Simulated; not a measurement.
# F2Zr, PBE: a self-consistent calculation at fixed positions

Program: an electronic-structure code (development build), plane waves with its own PAW datasets. The system is an isolated atom, molecule or cluster in a periodic box.

## Input

Lengths are in Å, energies in eV and positions fractional. Keys for the starting density, mixing and convergence are left out.

```yaml
crystal:
  lattice:
    - [18.816048, 0.0, 0.0]
    - [0.0, 18.816048, 0.0]
    - [0.0, 0.0, 18.816048]
  atoms:
    - { symbol: F, position: [0.5, 0.5, 0.5] }
    - { symbol: Zr, position: [0.595585282, 0.5, 0.540944697] }
    - { symbol: F, position: [0.68457619, 0.5, 0.58662828] }
kpoints:
  mp_grid: { grid: [1, 1, 1], shift: [0.0, 0.0, 0.0] }
magnetization:
  spin_polarized: false
scf:
  occupations: { method: fermi_dirac }
  lower_state_search: "off"
hamiltonian:
  pseudopotentials: { kind: paw }
  xc: pbe
basis:
  ecutwfc: 420
```

## Result

- Free energy: -5799.6623 eV per cell, -1933.2208 eV per atom (its zero depends on the PAW datasets)
- Energy extrapolated to zero smearing: -5799.5123 eV per cell
- Valence electrons: 26
- k-points at the start of the run: 1
- Spin: not polarised

Electrons near each atom are the smooth valence density's integral over a sphere (radii in Å: F 0.96, Zr 1.40). The spheres may overlap, only waves up to 11 Å⁻¹ are summed, and the values aren't ionic charges.

| Atom | Electrons |
|---|---|
| F 1 | 6.69 |
| Zr 2 | 10.18 |
| F 3 | 6.72 |

Long-wave Fourier components of the smooth valence density, as its integral over the cell times exp(-iG·r), in electrons:

| h k l | d, Å | Re | Im |
|---|---|---|---|
| 0 0 1 | 18.816 | -24.2 | 6.57 |
| 0 1 0 | 18.816 | -25.6 | 0.00 |
| 1 0 0 | 18.816 | -19.3 | 12.9 |
| 0 1 1 | 13.305 | 23.9 | -6.48 |
| 0 1 -1 | 13.305 | 23.9 | 6.48 |
| 1 0 1 | 13.305 | 13.4 | -15.3 |
| 1 0 -1 | 13.305 | 23.3 | -7.81 |
| 1 1 0 | 13.305 | 19.1 | -12.7 |
| 1 -1 0 | 13.305 | 19.1 | -12.7 |
| 1 1 1 | 10.864 | -13.2 | 15.1 |
| 1 1 -1 | 10.864 | -23.0 | 7.71 |
| 1 -1 1 | 10.864 | -13.2 | 15.1 |
| 1 -1 -1 | 10.864 | -23.0 | 7.71 |
| 0 0 2 | 9.408 | 19.5 | -11.4 |

This state isn't known to be the ground state.
